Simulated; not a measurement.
# Rh6Ce2, r2SCAN: a self-consistent calculation at fixed positions

Program: an electronic-structure code (development build), plane waves with its own PAW datasets. The cell matches entry 1524497 of the Crystallography Open Database, at 0.961 times its volume per atom.

## Input

Lengths are in Å, energies in eV and positions fractional. Keys for the starting density, mixing and convergence are left out.

```yaml
crystal:
  lattice:
    - [3.97031944, 3.97031944, 0.0]
    - [0.0, 3.97031944, 3.97031944]
    - [3.97031944, 0.0, 3.97031944]
  atoms:
    - { symbol: Rh, position: [0.0, 0.5, 0.0], spin: 1.0 }
    - { symbol: Rh, position: [0.5, 0.0, 0.5], spin: 1.0 }
    - { symbol: Rh, position: [0.0, 0.0, 0.5], spin: 1.0 }
    - { symbol: Rh, position: [0.5, 0.5, 0.0], spin: 1.0 }
    - { symbol: Rh, position: [0.0, 0.5, 0.5], spin: 1.0 }
    - { symbol: Rh, position: [0.5, 0.0, 0.0], spin: 1.0 }
    - { symbol: Ce, position: [0.0, 0.0, 0.0], spin: 1.0 }
    - { symbol: Ce, position: [0.5, 0.5, 0.5], spin: 1.0 }
kpoints:
  mp_grid: { grid: [4, 4, 4], shift: [0.0, 0.0, 0.0] }
magnetization:
  spin_polarized: true
scf:
  occupations: { method: cold, width: 0.0284 }
hamiltonian:
  pseudopotentials: { kind: paw }
  xc: r2scan
basis:
  ecutwfc: 500
```

## Result

- Free energy: -51675.9865 eV per cell, -6459.4983 eV per atom (its zero depends on the PAW datasets)
- Energy extrapolated to zero smearing: -51675.9859 eV per cell
- Valence electrons: 126
- k-points at the start of the run: 8
- Spin: collinear
- Total spin moment of the cell: about -0.6 μB

Electrons near each atom are the smooth valence density's integral over a sphere (radii in Å: Rh 1.40, Ce 1.40). The spheres may overlap, only waves up to 11 Å⁻¹ are summed, and the values aren't ionic charges. The spin moments are the program's own, from other spheres that don't overlap.

| Atom | Electrons | Spin moment, μB |
|---|---|---|
| Rh 1 | 16.47 | -0.12 |
| Rh 2 | 16.47 | -0.12 |
| Rh 3 | 16.47 | -0.12 |
| Rh 4 | 16.47 | -0.12 |
| Rh 5 | 16.47 | -0.12 |
| Rh 6 | 16.47 | -0.12 |
| Ce 7 | 9.77 | 0.04 |
| Ce 8 | 9.77 | 0.04 |

Long-wave Fourier components of the smooth valence density, as its integral over the cell times exp(-iG·r), in electrons:

| h k l | d, Å | Re | Im |
|---|---|---|---|
| 0 1 1 | 3.970 | -12.4 | 0.00 |
| 1 0 1 | 3.970 | -12.4 | 0.00 |
| 1 1 0 | 3.970 | -12.4 | 0.00 |
| 0 1 -1 | 2.807 | -12.2 | 0.00 |
| 1 0 -1 | 2.807 | -12.2 | 0.00 |
| 1 1 2 | 2.807 | -12.2 | 0.00 |
| 1 2 1 | 2.807 | -12.2 | 0.00 |
| 1 -1 0 | 2.807 | -12.2 | 0.00 |
| 2 1 1 | 2.807 | -12.2 | 0.00 |
| 0 0 2 | 2.292 | 53.3 | 0.00 |
| 0 2 0 | 2.292 | 53.3 | 0.00 |
| 2 0 0 | 2.292 | 53.3 | 0.00 |
| 2 2 2 | 2.292 | 53.3 | 0.00 |
| 0 2 2 | 1.985 | 42.2 | 0.00 |

This state isn't known to be the ground state. An open f shell has many self-consistent states, and a run often ends in a higher one.
